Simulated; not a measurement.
# BaS2Sn2, PBEsol: a self-consistent calculation at fixed positions

Program: an electronic-structure code (development build), plane waves with its own PAW datasets. The cell is a known structure type with other elements put in, at an estimated volume. It was generated, and needn't be a real material.

## Input

Lengths are in Å, energies in eV and positions fractional. Keys for the starting density, mixing and convergence are left out.

```yaml
crystal:
  lattice:
    - [0.0, 4.197901, 0.0]
    - [4.197901, 0.0, 0.0]
    - [2.09895, 2.09895, -6.850423]
  atoms:
    - { symbol: Ba, position: [0.0, 0.0, 0.0] }
    - { symbol: S, position: [0.3614, 0.3614, 0.2772] }
    - { symbol: S, position: [0.6386, 0.6386, 0.7228] }
    - { symbol: Sn, position: [0.75, 0.25, 0.5] }
    - { symbol: Sn, position: [0.25, 0.75, 0.5] }
kpoints:
  mp_grid: { grid: [5, 5, 3], shift: [0.5, 0.5, 0.5] }
magnetization:
  spin_polarized: false
scf:
  occupations: { method: fermi_dirac, width: 0.098 }
  lower_state_search: "off"
hamiltonian:
  pseudopotentials: { kind: paw }
  xc: pbesol
basis:
  ecutwfc: 420
```

## Result

- Free energy: -19532.3171 eV per cell, -3906.4634 eV per atom (its zero depends on the PAW datasets)
- Energy extrapolated to zero smearing: -19532.2776 eV per cell
- Valence electrons: 50
- k-points at the start of the run: 24
- Spin: not polarised

Electrons near each atom are the smooth valence density's integral over a sphere (radii in Å: Ba 1.40, S 1.32, Sn 1.40). The spheres may overlap, only waves up to 11 Å⁻¹ are summed, and the values aren't ionic charges.

| Atom | Electrons |
|---|---|
| Ba 1 | 7.35 |
| S 2 | 5.44 |
| S 3 | 5.44 |
| Sn 4 | 12.46 |
| Sn 5 | 12.46 |

Long-wave Fourier components of the smooth valence density, as its integral over the cell times exp(-iG·r), in electrons:

| h k l | d, Å | Re | Im |
|---|---|---|---|
| 0 0 1 | 6.850 | -18.6 | 0.00 |
| 0 1 0 | 4.014 | 0.24 | 0.00 |
| 0 1 1 | 4.014 | 0.24 | 0.00 |
| 1 0 0 | 4.014 | 0.24 | 0.00 |
| 1 0 1 | 4.014 | 0.24 | 0.00 |
| 0 0 2 | 3.425 | 16.2 | 0.00 |
| 0 1 2 | 3.091 | 8.29 | 0.00 |
| 0 1 -1 | 3.091 | 8.29 | 0.00 |
| 1 0 2 | 3.091 | 8.29 | 0.00 |
| 1 0 -1 | 3.091 | 8.29 | 0.00 |
| 1 1 1 | 2.968 | -7.54 | 0.00 |
| 1 -1 0 | 2.968 | -7.53 | 0.00 |
| 1 1 0 | 2.724 | 17.0 | 0.00 |
| 1 1 2 | 2.724 | 17.0 | 0.00 |

This state isn't known to be the ground state.
